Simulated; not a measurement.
# YPd2Si, PBE: a self-consistent calculation at fixed positions

Program: an electronic-structure code (development build), plane waves with its own PAW datasets. The cell is a known structure type with other elements put in, at an estimated volume. It was generated, and needn't be a real material.

## Input

Lengths are in Å, energies in eV and positions fractional. Keys for the starting density, mixing and convergence are left out.

```yaml
crystal:
  lattice:
    - [0.0, 3.246294, 3.246294]
    - [3.246294, 0.0, 3.246294]
    - [3.246294, 3.246294, 0.0]
  atoms:
    - { symbol: "Y", position: [0.5, 0.5, 0.5] }
    - { symbol: Pd, position: [0.25, 0.25, 0.25] }
    - { symbol: Pd, position: [0.75, 0.75, 0.75] }
    - { symbol: Si, position: [0.0, 0.0, 0.0] }
kpoints:
  mp_grid: { grid: [5, 5, 5], shift: [0.0, 0.0, 0.0] }
magnetization:
  spin_polarized: false
scf:
  occupations: { method: fermi_dirac }
  lower_state_search: "off"
hamiltonian:
  pseudopotentials: { kind: paw }
  xc: pbe
basis:
  ecutwfc: 420
```

## Result

- Free energy: -18432.9947 eV per cell, -4608.2487 eV per atom (its zero depends on the PAW datasets)
- Energy extrapolated to zero smearing: -18432.9560 eV per cell
- Valence electrons: 51
- k-points at the start of the run: 10
- Spin: not polarised

Electrons near each atom are the smooth valence density's integral over a sphere (radii in Å: Y 1.40, Pd 1.40, Si 1.40). The spheres may overlap, only waves up to 11 Å⁻¹ are summed, and the values aren't ionic charges.

| Atom | Electrons |
|---|---|
| Y 1 | 9.11 |
| Pd 2 | 17.39 |
| Pd 3 | 17.39 |
| Si 4 | 3.17 |

Long-wave Fourier components of the smooth valence density, as the integral over the cell of the density times exp(-iG·r), in electrons:

| h k l | d, Å | Re | Im |
|---|---|---|---|
| 0 1 0 | 3.748 | -4.85 | 0.00 |
| 1 0 0 | 3.748 | -4.85 | 0.00 |
| 0 0 1 | 3.748 | -4.85 | 0.00 |
| 1 1 1 | 3.748 | -4.85 | 0.00 |
| 1 1 0 | 3.246 | -17.7 | 0.00 |
| 0 1 1 | 3.246 | -17.7 | 0.00 |
| 1 0 1 | 3.246 | -17.7 | 0.00 |
| 1 -1 0 | 2.296 | 21.7 | 0.00 |
| 0 1 -1 | 2.296 | 21.7 | 0.00 |
| 1 0 -1 | 2.296 | 21.7 | 0.00 |
| 1 2 1 | 2.296 | 21.7 | 0.00 |
| 2 1 1 | 2.296 | 21.7 | 0.00 |
| 1 1 2 | 2.296 | 21.7 | 0.00 |
| 1 2 0 | 1.958 | -2.75 | 0.00 |

This state isn't known to be the ground state.
